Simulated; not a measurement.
# K4As4Zn2, PBE: a self-consistent calculation at fixed positions

Program: an electronic-structure code (development build), plane waves with its own PAW datasets. The cell is a known structure type with other elements put in, at an estimated volume. It was generated, and needn't be a real material.

## Input

Lengths are in Å, energies in eV and positions fractional. Keys for the starting density, mixing and convergence are left out.

```yaml
crystal:
  lattice:
    - [0.0, 0.0, 6.636369]
    - [6.79718, -3.489141, 3.318185]
    - [6.79718, 3.489141, -3.318185]
  atoms:
    - { symbol: K, position: [0.30525, 0.05533, 0.66583] }
    - { symbol: K, position: [0.69475, 0.94467, 0.33417] }
    - { symbol: K, position: [0.19475, 0.66583, 0.05533] }
    - { symbol: K, position: [0.80525, 0.33417, 0.94467] }
    - { symbol: As, position: [0.2974, 0.81087, 0.40567] }
    - { symbol: As, position: [0.7026, 0.18913, 0.59433] }
    - { symbol: As, position: [0.2026, 0.40567, 0.81087] }
    - { symbol: As, position: [0.7974, 0.59433, 0.18913] }
    - { symbol: Zn, position: [0.25, 0.5, 0.5] }
    - { symbol: Zn, position: [0.75, 0.5, 0.5] }
kpoints:
  mp_grid: { grid: [4, 3, 3], shift: [0.5, 0.0, 0.0] }
magnetization:
  spin_polarized: false
scf:
  occupations: { method: methfessel_paxton, width: 0.0199 }
  lower_state_search: "off"
hamiltonian:
  pseudopotentials: { kind: paw }
  xc: pbe
basis:
  ecutwfc: 420
```

## Result

- Free energy: -32215.5612 eV per cell, -3221.5561 eV per atom (its zero depends on the PAW datasets)
- Energy extrapolated to zero smearing: -32215.5614 eV per cell
- Valence electrons: 120
- k-points at the start of the run: 12
- Spin: not polarised

Electrons near each atom are the smooth valence density's integral over a sphere (radii in Å: K 1.40, As 1.40, Zn 1.40). The spheres may overlap, only waves up to 11 Å⁻¹ are summed, and the values aren't ionic charges.

| Atom | Electrons |
|---|---|
| K 1 | 7.85 |
| K 2 | 7.85 |
| K 3 | 7.85 |
| K 4 | 7.85 |
| As 5 | 13.88 |
| As 6 | 13.88 |
| As 7 | 13.88 |
| As 8 | 13.88 |
| Zn 9 | 11.21 |
| Zn 10 | 11.21 |

Long-wave Fourier components of the smooth valence density, as its integral over the cell times exp(-iG·r), in electrons:

| h k l | d, Å | Re | Im |
|---|---|---|---|
| 0 1 1 | 6.797 | 28.1 | 0.00 |
| 0 0 1 | 6.208 | -27.5 | 0.00 |
| 0 1 0 | 6.208 | -27.5 | 0.00 |
| 1 0 -2 | 3.926 | -21.0 | 0.00 |
| 1 1 1 | 3.926 | -21.0 | 0.00 |
| 1 2 0 | 3.926 | 21.0 | 0.00 |
| 1 -1 -1 | 3.926 | 21.0 | 0.00 |
| 0 1 2 | 3.800 | -19.7 | 0.00 |
| 0 2 1 | 3.800 | -19.7 | 0.00 |
| 0 1 -1 | 3.489 | -35.9 | 0.00 |
| 0 2 2 | 3.399 | -42.5 | 0.00 |
| 2 1 -1 | 3.318 | 47.1 | 0.00 |
| 0 0 2 | 3.104 | 12.8 | 0.00 |
| 0 2 0 | 3.104 | 12.8 | 0.00 |

This state isn't known to be the ground state.
